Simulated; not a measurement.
# H2O2TiF2, r2SCAN +U: a self-consistent calculation at fixed positions

Program: an electronic-structure code (development build), plane waves with its own PAW datasets. The cell is a known structure type with other elements put in, at an estimated volume. It was generated, and needn't be a real material.

## Input

Lengths are in Å, energies in eV and positions fractional. Keys for the starting density, mixing and convergence are left out.

```yaml
crystal:
  lattice:
    - [2.7779889, 0.0, 0.0]
    - [-1.38898899, 2.4058079, 0.0]
    - [0.0, 0.0, 29.21215412]
  atoms:
    - { symbol: H, position: [0.66667, 0.33333, 0.38552] }
    - { symbol: O, position: [0.66667, 0.33333, 0.41882] }
    - { symbol: Ti, position: [0.0, 0.0, 0.45953] }
    - { symbol: O, position: [0.33333, 0.66667, 0.49966] }
    - { symbol: H, position: [0.33333, 0.66667, 0.53303] }
    - { symbol: F, position: [0.0, 0.0, 0.61502] }
    - { symbol: F, position: [0.66667, 0.33333, 0.61502] }
kpoints:
  mp_grid: { grid: [7, 7, 1], shift: [0.0, 0.0, 0.5] }
magnetization:
  spin_polarized: true
scf:
  occupations: { method: fermi_dirac }
hamiltonian:
  pseudopotentials: { kind: paw }
  xc: r2scan
  hubbard:
    projectors: all-electron-ortho-atomic
    sites: [{ species: Ti, l: d, u_eff: 4.43 }]
basis:
  ecutwfc: 500
```

## Result

- Free energy: -5282.6442 eV per cell, -754.6635 eV per atom (its zero depends on the PAW datasets)
- Energy extrapolated to zero smearing: -5282.6228 eV per cell
- Valence electrons: 40
- k-points at the start of the run: 25 (the crystal's symmetry wasn't imposed)
- Spin: collinear
- Total spin moment of the cell: about 1.6 μB

Electrons near each atom are the smooth valence density's integral over a sphere (radii in Å: H 0.66, O 0.95, Ti 1.40, F 0.96). The spheres may overlap, only waves up to 11 Å⁻¹ are summed, and the values aren't ionic charges. The spin moments are the program's own, from other spheres that don't overlap.

| Atom | Electrons | Spin moment, μB |
|---|---|---|
| H 1 | 1.03 | 0.01 |
| O 2 | 6.06 | 0.00 |
| Ti 3 | 12.14 | 1.09 |
| O 4 | 6.06 | 0.00 |
| H 5 | 1.01 | 0.01 |
| F 6 | 6.72 | 0.00 |
| F 7 | 6.72 | 0.00 |

Eigenvalues of the Hubbard occupation matrices (spin up; spin down):

- Ti 3 3d: 0.12 0.17 0.18 0.72 0.94; 0.04 0.06 0.06 0.17 0.17

Long-wave Fourier components of the smooth valence density, as its integral over the cell times exp(-iG·r), in electrons:

| h k l | d, Å | Re | Im |
|---|---|---|---|
| 0 0 1 | 29.212 | -34.9 | 2.89 |
| 0 0 2 | 14.606 | 21.9 | -2.44 |
| 0 0 3 | 9.737 | -6.79 | -2.65 |
| 0 0 4 | 7.303 | -4.38 | 10.7 |
| 0 0 5 | 5.842 | 7.94 | -17.9 |
| 0 0 6 | 4.869 | -4.26 | 20.5 |
| 0 0 7 | 4.173 | -2.96 | -16.8 |
| 0 0 8 | 3.651 | 8.93 | 8.17 |
| 0 0 9 | 3.246 | -10.3 | 1.62 |
| 0 0 10 | 2.921 | 6.59 | -8.45 |
| 0 0 11 | 2.656 | -0.16 | 9.89 |
| 0 0 12 | 2.434 | -5.54 | -6.21 |
| 1 0 0 | 2.406 | 4.17 | 4.06 |
| 0 1 0 | 2.406 | 4.27 | -4.06 |

This state isn't known to be the ground state.
